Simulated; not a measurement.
# Ga10Mn4, PBEsol: a self-consistent calculation at fixed positions

Program: an electronic-structure code (development build), plane waves with its own PAW datasets. The cell is disordered. It was generated, and needn't be a real material.

## Input

Lengths are in Å, energies in eV and positions fractional. Keys for the starting density, mixing and convergence are left out.

```yaml
crystal:
  lattice:
    - [7.020241, -0.066786, 0.870329]
    - [-0.26207, 6.428201, 0.397671]
    - [0.2221, -0.413956, 5.274043]
  atoms:
    - { symbol: Ga, position: [0.335943, 0.528046, 0.20791] }
    - { symbol: Ga, position: [0.526341, 0.585829, 0.567146] }
    - { symbol: Ga, position: [0.793935, 0.087491, 0.074519] }
    - { symbol: Ga, position: [0.152583, 0.773681, 0.515973] }
    - { symbol: Ga, position: [0.788541, 0.729752, 0.88403] }
    - { symbol: Ga, position: [0.831275, 0.810514, 0.383231] }
    - { symbol: Ga, position: [0.657072, 0.114579, 0.590937] }
    - { symbol: Ga, position: [0.364534, 0.848453, 0.878148] }
    - { symbol: Ga, position: [0.474491, 0.910858, 0.301412] }
    - { symbol: Ga, position: [0.619225, 0.382173, 0.933637] }
    - { symbol: Mn, position: [0.02395, 0.139552, 0.636176] }
    - { symbol: Mn, position: [0.099628, 0.502349, 0.877751] }
    - { symbol: Mn, position: [0.873817, 0.414057, 0.341771] }
    - { symbol: Mn, position: [0.161793, 0.145751, 0.1211] }
kpoints:
  mp_grid: { grid: [3, 3, 4], shift: [0.0, 0.5, 0.0] }
magnetization:
  spin_polarized: false
scf:
  occupations: { method: fermi_dirac, width: 0.0811 }
  lower_state_search: "off"
hamiltonian:
  pseudopotentials: { kind: paw }
  xc: pbesol
basis:
  ecutwfc: 420
```

## Result

- Free energy: -52898.0476 eV per cell, -3778.4320 eV per atom (its zero depends on the PAW datasets)
- Energy extrapolated to zero smearing: -52897.8328 eV per cell
- Valence electrons: 190
- k-points at the start of the run: 19
- Spin: not polarised

Electrons near each atom are the smooth valence density's integral over a sphere (radii in Å: Ga 1.40, Mn 1.40). The spheres may overlap, only waves up to 11 Å⁻¹ are summed, and the values aren't ionic charges.

| Atom | Electrons |
|---|---|
| Ga 1 | 12.20 |
| Ga 2 | 12.23 |
| Ga 3 | 12.37 |
| Ga 4 | 12.25 |
| Ga 5 | 12.11 |
| Ga 6 | 12.34 |
| Ga 7 | 12.23 |
| Ga 8 | 12.16 |
| Ga 9 | 12.32 |
| Ga 10 | 12.21 |
| Mn 11 | 14.28 |
| Mn 12 | 14.22 |
| Mn 13 | 14.28 |
| Mn 14 | 14.16 |

Long-wave Fourier components of the smooth valence density, as its integral over the cell times exp(-iG·r), in electrons:

| h k l | d, Å | Re | Im |
|---|---|---|---|
| 1 0 0 | 6.972 | 7.92 | 10.5 |
| 0 1 0 | 6.440 | 1.59 | 8.11 |
| 0 0 1 | 5.222 | 0.10 | -3.52 |
| 1 -1 0 | 4.827 | -7.02 | 20.7 |
| 1 1 0 | 4.640 | 11.2 | -11.4 |
| 1 0 1 | 4.554 | -3.99 | -6.28 |
| 0 1 -1 | 4.079 | -3.52 | -9.55 |
| 0 1 1 | 4.034 | -10.2 | -15.6 |
| 1 0 -1 | 3.885 | -0.12 | -9.14 |
| 1 -1 1 | 3.783 | 9.57 | 0.31 |
| 1 1 1 | 3.657 | -12.4 | 9.59 |
| 2 0 0 | 3.486 | -6.70 | -4.54 |
| 1 -1 -1 | 3.346 | -2.66 | 2.55 |
| 1 1 -1 | 3.306 | -7.88 | -7.34 |

This state isn't known to be the ground state.
